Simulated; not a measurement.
# Ca8Sr4Au2, PBE: a self-consistent calculation at fixed positions

Program: an electronic-structure code (development build), plane waves with its own PAW datasets. The cell is a known structure type with other elements put in, at an estimated volume. It was generated, and needn't be a real material.

## Input

Lengths are in Å, energies in eV and positions fractional. Keys for the starting density, mixing and convergence are left out.

```yaml
crystal:
  lattice:
    - [-10.397503, 0.0, 0.0]
    - [0.0, -5.329681, 3.746397]
    - [0.0, 5.329681, 3.746397]
  atoms:
    - { symbol: Ca, position: [0.4381, 0.1397, 0.5761] }
    - { symbol: Ca, position: [0.5619, 0.5761, 0.1397] }
    - { symbol: Ca, position: [0.0619, 0.1397, 0.5761] }
    - { symbol: Ca, position: [0.9381, 0.5761, 0.1397] }
    - { symbol: Sr, position: [0.75, 0.3625, 0.7417] }
    - { symbol: Sr, position: [0.25, 0.7417, 0.3625] }
    - { symbol: Ca, position: [0.75, 0.8363, 0.6957] }
    - { symbol: Ca, position: [0.25, 0.6957, 0.8363] }
    - { symbol: Au, position: [0.75, 0.7632, 0.3122] }
    - { symbol: Au, position: [0.25, 0.3122, 0.7632] }
    - { symbol: Ca, position: [0.75, 0.1121, 0.2645] }
    - { symbol: Ca, position: [0.25, 0.2645, 0.1121] }
    - { symbol: Sr, position: [0.0, 0.0, 0.0] }
    - { symbol: Sr, position: [0.5, 0.0, 0.0] }
kpoints:
  mp_grid: { grid: [2, 3, 3], shift: [0.5, 0.5, 0.5] }
magnetization:
  spin_polarized: false
scf:
  occupations: { method: cold, width: 0.1172 }
  lower_state_search: "off"
hamiltonian:
  pseudopotentials: { kind: paw }
  xc: pbe
basis:
  ecutwfc: 420
```

## Result

- Free energy: -54997.8722 eV per cell, -3928.4194 eV per atom (its zero depends on the PAW datasets)
- Energy extrapolated to zero smearing: -54997.8771 eV per cell
- Valence electrons: 158
- k-points at the start of the run: 4
- Spin: not polarised

Electrons near each atom are the smooth valence density's integral over a sphere (radii in Å: Ca 1.40, Sr 1.40, Au 1.40). The spheres may overlap, only waves up to 11 Å⁻¹ are summed, and the values aren't ionic charges.

| Atom | Electrons |
|---|---|
| Ca 1 | 8.74 |
| Ca 2 | 8.74 |
| Ca 3 | 8.74 |
| Ca 4 | 8.74 |
| Sr 5 | 8.16 |
| Sr 6 | 8.16 |
| Ca 7 | 8.79 |
| Ca 8 | 8.79 |
| Au 9 | 18.33 |
| Au 10 | 18.33 |
| Ca 11 | 8.81 |
| Ca 12 | 8.81 |
| Sr 13 | 8.20 |
| Sr 14 | 8.20 |

Long-wave Fourier components of the smooth valence density, as its integral over the cell times exp(-iG·r), in electrons:

| h k l | d, Å | Re | Im |
|---|---|---|---|
| 0 0 1 | 6.130 | 8.29 | -0.75 |
| 0 1 0 | 6.130 | 8.29 | -0.75 |
| 0 1 -1 | 5.330 | -36.9 | 0.00 |
| 1 0 1 | 5.280 | 27.6 | -7.44 |
| 1 0 -1 | 5.280 | -27.6 | -7.44 |
| 1 1 0 | 5.280 | -27.6 | 7.44 |
| 1 -1 0 | 5.280 | 27.6 | 7.44 |
| 2 0 0 | 5.199 | -41.3 | 0.00 |
| 1 1 -1 | 4.743 | 3.86 | 0.00 |
| 1 -1 1 | 4.743 | -3.86 | 0.00 |
| 2 0 1 | 3.965 | 12.0 | -6.51 |
| 2 0 -1 | 3.965 | 12.0 | 6.51 |
| 2 1 0 | 3.965 | 12.0 | -6.51 |
| 2 -1 0 | 3.965 | 12.0 | 6.51 |

This state isn't known to be the ground state.
